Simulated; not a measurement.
# K2ScF6Na, r2SCAN: a self-consistent calculation at fixed positions

Program: an electronic-structure code (development build), plane waves with its own PAW datasets. The cell is disordered. It was generated, and needn't be a real material.

## Input

Lengths are in Å, energies in eV and positions fractional. Keys for the starting density, mixing and convergence are left out.

```yaml
crystal:
  lattice:
    - [5.312876, -0.151357, 0.160357]
    - [0.178445, 6.254525, -0.123306]
    - [0.353833, -0.55988, 5.009541]
  atoms:
    - { symbol: K, position: [0.275636, 0.824587, 0.223244] }
    - { symbol: K, position: [0.829079, 0.91334, 0.780834] }
    - { symbol: Sc, position: [0.357124, 0.263301, 0.930509] }
    - { symbol: F, position: [0.934982, 0.234721, 0.119469] }
    - { symbol: F, position: [0.557196, 0.509864, 0.316353] }
    - { symbol: F, position: [0.46742, 0.670424, 0.61114] }
    - { symbol: F, position: [0.751905, 0.734078, 0.21904] }
    - { symbol: F, position: [0.572118, 0.583545, 0.878579] }
    - { symbol: F, position: [0.942143, 0.518081, 0.149229] }
    - { symbol: Na, position: [0.867824, 0.38695, 0.567988] }
kpoints:
  mp_grid: { grid: [4, 3, 4], shift: [0.0, 0.5, 0.0] }
magnetization:
  spin_polarized: false
scf:
  occupations: { method: fermi_dirac, width: 0.0579 }
  lower_state_search: "off"
hamiltonian:
  pseudopotentials: { kind: paw }
  xc: r2scan
basis:
  ecutwfc: 500
```

## Result

- Free energy: -11564.2505 eV per cell, -1156.4250 eV per atom (its zero depends on the PAW datasets)
- Energy extrapolated to zero smearing: -11564.2041 eV per cell
- Valence electrons: 80
- k-points at the start of the run: 26
- Spin: not polarised

Electrons near each atom are the smooth valence density's integral over a sphere (radii in Å: K 1.40, Sc 1.40, F 0.96, Na 1.40). The spheres may overlap, only waves up to 11 Å⁻¹ are summed, and the values aren't ionic charges.

| Atom | Electrons |
|---|---|
| K 1 | 7.89 |
| K 2 | 7.89 |
| Sc 3 | 9.17 |
| F 4 | 6.70 |
| F 5 | 6.68 |
| F 6 | 6.70 |
| F 7 | 6.70 |
| F 8 | 6.73 |
| F 9 | 6.68 |
| Na 10 | 8.28 |

Long-wave Fourier components of the smooth valence density, as its integral over the cell times exp(-iG·r), in electrons:

| h k l | d, Å | Re | Im |
|---|---|---|---|
| 0 1 0 | 6.206 | -19.4 | 6.69 |
| 1 0 0 | 5.289 | -4.18 | 13.6 |
| 0 0 1 | 4.984 | 9.98 | -6.76 |
| 0 1 -1 | 4.157 | -1.10 | -11.1 |
| 1 1 0 | 4.051 | 2.99 | -19.3 |
| 1 -1 0 | 4.000 | 11.1 | 3.17 |
| 1 0 1 | 3.831 | 1.71 | -10.8 |
| 0 1 1 | 3.663 | 7.70 | -0.70 |
| 1 0 -1 | 3.453 | 2.55 | 3.33 |
| 1 -1 1 | 3.399 | 2.10 | 5.96 |
| 1 1 -1 | 3.151 | -0.03 | 5.86 |
| 1 1 1 | 3.137 | -16.3 | 8.16 |
| 0 2 0 | 3.103 | -6.17 | 3.13 |
| 1 -1 -1 | 2.899 | 14.4 | -10.7 |

This state isn't known to be the ground state.
